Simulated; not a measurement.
# CuZr2, r2SCAN: a self-consistent calculation at fixed positions

Program: an electronic-structure code (development build), plane waves with its own PAW datasets. The cell is strained, with displaced atoms. It was generated, and needn't be a real material.

## Input

Lengths are in Å, energies in eV and positions fractional. Keys for the starting density, mixing and convergence are left out.

```yaml
crystal:
  lattice:
    - [-0.010919, 3.237892, 0.012656]
    - [3.13157, -0.010919, 0.007699]
    - [1.546958, 1.591512, -5.510571]
  atoms:
    - { symbol: Cu, position: [0.040902, 0.998085, 0.005324] }
    - { symbol: Zr, position: [0.366816, 0.302461, 0.311085] }
    - { symbol: Zr, position: [0.664574, 0.615521, 0.672298] }
kpoints:
  mp_grid: { grid: [6, 6, 3], shift: [0.0, 0.5, 0.0] }
magnetization:
  spin_polarized: false
scf:
  occupations: { method: fermi_dirac, width: 0.0489 }
  lower_state_search: "off"
hamiltonian:
  pseudopotentials: { kind: paw }
  xc: r2scan
basis:
  ecutwfc: 500
```

## Result

- Free energy: -15021.5000 eV per cell, -5007.1667 eV per atom (its zero depends on the PAW datasets)
- Energy extrapolated to zero smearing: -15021.4925 eV per cell
- Valence electrons: 43
- k-points at the start of the run: 54
- Spin: not polarised

Electrons near each atom are the smooth valence density's integral over a sphere (radii in Å: Cu 1.40, Zr 1.40). The spheres may overlap, only waves up to 11 Å⁻¹ are summed, and the values aren't ionic charges.

| Atom | Electrons |
|---|---|
| Cu 1 | 18.66 |
| Zr 2 | 10.13 |
| Zr 3 | 10.09 |

Long-wave Fourier components of the smooth valence density, as the integral over the cell of the density times exp(-iG·r), in electrons:

| h k l | d, Å | Re | Im |
|---|---|---|---|
| 0 0 1 | 5.521 | 9.35 | -1.01 |
| 1 0 0 | 3.114 | 7.11 | -3.07 |
| 1 0 1 | 3.100 | 8.36 | -3.98 |
| 0 1 0 | 3.017 | 8.30 | -1.52 |
| 0 1 1 | 3.009 | 8.78 | -2.20 |
| 0 0 2 | 2.760 | 7.29 | -1.65 |
| 1 0 -1 | 2.441 | 21.3 | -4.20 |
| 1 0 2 | 2.421 | 21.0 | -4.09 |
| 0 1 -1 | 2.391 | 21.2 | 2.31 |
| 0 1 2 | 2.379 | 20.7 | 2.28 |
| 1 -1 0 | 2.259 | 19.3 | -6.03 |
| 1 1 1 | 2.243 | 19.4 | -1.78 |
| 1 -1 -1 | 2.092 | 9.07 | -1.72 |
| 1 -1 1 | 2.089 | 8.20 | -2.55 |

This state isn't known to be the ground state.
